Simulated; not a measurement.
# La3SnB, BLYP: a self-consistent calculation at fixed positions

Program: an electronic-structure code (development build), plane waves with its own PAW datasets. The cell is a known structure type with other elements put in, then strained and with its atoms displaced. It was generated, and needn't be a real material.

## Input

Lengths are in Å, energies in eV and positions fractional. Keys for the starting density, mixing and convergence are left out.

```yaml
crystal:
  lattice:
    - [5.162423, 0.013936, -0.027855]
    - [0.013936, 5.026664, -0.078668]
    - [-0.027855, -0.078668, 5.346185]
  atoms:
    - { symbol: La, position: [0.006153, 0.527012, 0.512068] }
    - { symbol: La, position: [0.506066, 0.971015, 0.506875] }
    - { symbol: La, position: [0.496188, 0.506686, 0.008179] }
    - { symbol: Sn, position: [0.995268, 0.987945, 0.011768] }
    - { symbol: B, position: [0.486431, 0.516974, 0.500331] }
kpoints:
  mp_grid: { grid: [4, 4, 4], shift: [0.0, 0.0, 0.0] }
magnetization:
  spin_polarized: false
scf:
  occupations: { method: gaussian, width: 0.2141 }
  lower_state_search: "off"
hamiltonian:
  pseudopotentials: { kind: paw }
  xc: blyp
basis:
  ecutwfc: 420
```

## Result

- Free energy: -25004.8175 eV per cell, -5000.9635 eV per atom (its zero depends on the PAW datasets)
- Energy extrapolated to zero smearing: -25004.7818 eV per cell
- Valence electrons: 50
- k-points at the start of the run: 36
- Spin: not polarised

Electrons near each atom are the smooth valence density's integral over a sphere (radii in Å: La 1.40, Sn 1.40, B 1.15). The spheres may overlap, only waves up to 11 Å⁻¹ are summed, and the values aren't ionic charges.

| Atom | Electrons |
|---|---|
| La 1 | 8.36 |
| La 2 | 8.44 |
| La 3 | 8.30 |
| Sn 4 | 12.31 |
| B 5 | 2.96 |

Long-wave Fourier components of the smooth valence density, as its integral over the cell times exp(-iG·r), in electrons:

| h k l | d, Å | Re | Im |
|---|---|---|---|
| 0 0 1 | 5.344 | 1.33 | -0.35 |
| 1 0 0 | 5.162 | 1.44 | -0.07 |
| 0 1 0 | 5.025 | 1.47 | 4.08 |
| 1 0 -1 | 3.732 | 6.31 | 0.61 |
| 0 1 -1 | 3.717 | 6.32 | -0.60 |
| 1 0 1 | 3.693 | 6.33 | 0.08 |
| 1 1 0 | 3.610 | 6.34 | 1.18 |
| 0 1 1 | 3.607 | 6.14 | -1.76 |
| 1 -1 0 | 3.591 | 6.33 | 0.81 |
| 1 1 -1 | 3.033 | 18.7 | 1.89 |
| 1 -1 1 | 3.001 | 18.5 | -2.10 |
| 1 -1 -1 | 2.961 | 18.2 | 0.46 |
| 1 1 1 | 2.952 | 18.1 | -0.66 |
| 0 0 2 | 2.672 | 18.1 | -2.15 |

This state isn't known to be the ground state.
